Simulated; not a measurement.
# LuC3O4, r2SCAN: a self-consistent calculation at fixed positions

Program: an electronic-structure code (development build), plane waves with its own PAW datasets. The system is an isolated atom, molecule or cluster in a periodic box.

## Input

Lengths are in Å, energies in eV and positions fractional. Keys for the starting density, mixing and convergence are left out.

```yaml
crystal:
  lattice:
    - [15.407892, 0.0, 0.0]
    - [0.0, 15.407892, 0.0]
    - [0.0, 0.0, 15.407892]
  atoms:
    - { symbol: Lu, position: [0.5, 0.5, 0.5] }
    - { symbol: C, position: [0.595777846, 0.595777846, 0.595777846] }
    - { symbol: O, position: [0.638869581, 0.638869581, 0.638869581] }
    - { symbol: C, position: [0.595777846, 0.404222154, 0.404222154] }
    - { symbol: O, position: [0.638869581, 0.361130419, 0.361130419] }
    - { symbol: C, position: [0.404222154, 0.595777846, 0.404222154] }
    - { symbol: O, position: [0.361130419, 0.638869581, 0.361130419] }
    - { symbol: O, position: [0.412701676, 0.412701676, 0.587298324] }
kpoints:
  mp_grid: { grid: [1, 1, 1], shift: [0.0, 0.0, 0.0] }
magnetization:
  spin_polarized: false
scf:
  occupations: { method: gaussian, width: 0.1065 }
  lower_state_search: "off"
hamiltonian:
  pseudopotentials: { kind: paw }
  xc: r2scan
basis:
  ecutwfc: 500
```

## Result

- Free energy: -17764.2227 eV per cell, -2220.5278 eV per atom (its zero depends on the PAW datasets)
- Energy extrapolated to zero smearing: -17764.1749 eV per cell
- Valence electrons: 61
- k-points at the start of the run: 1
- Spin: not polarised

Electrons near each atom are the smooth valence density's integral over a sphere (radii in Å: Lu 1.40, C 1.06, O 0.95). The spheres may overlap, only waves up to 11 Å⁻¹ are summed, and the values aren't ionic charges.

| Atom | Electrons |
|---|---|
| Lu 1 | 22.74 |
| C 2 | 4.70 |
| O 3 | 5.97 |
| C 4 | 4.70 |
| O 5 | 5.97 |
| C 6 | 4.70 |
| O 7 | 5.97 |
| O 8 | 5.36 |

Long-wave Fourier components of the smooth valence density, as its integral over the cell times exp(-iG·r), in electrons:

| h k l | d, Å | Re | Im |
|---|---|---|---|
| 0 0 1 | 15.408 | -50.6 | -3.31 |
| 0 1 0 | 15.408 | -50.6 | 3.31 |
| 1 0 0 | 15.408 | -50.6 | 3.31 |
| 0 1 1 | 10.895 | 40.3 | 0.00 |
| 0 1 -1 | 10.895 | 46.1 | -3.54 |
| 1 0 1 | 10.895 | 40.3 | 0.00 |
| 1 0 -1 | 10.895 | 46.1 | -3.54 |
| 1 1 0 | 10.895 | 46.1 | -3.54 |
| 1 -1 0 | 10.895 | 40.3 | 0.00 |
| 1 1 1 | 8.896 | -36.3 | -9.91 |
| 1 1 -1 | 8.896 | -42.9 | 13.3 |
| 1 -1 1 | 8.896 | -36.3 | 9.91 |
| 1 -1 -1 | 8.896 | -36.3 | -9.91 |
| 0 0 2 | 7.704 | 26.6 | 3.41 |

This state isn't known to be the ground state.
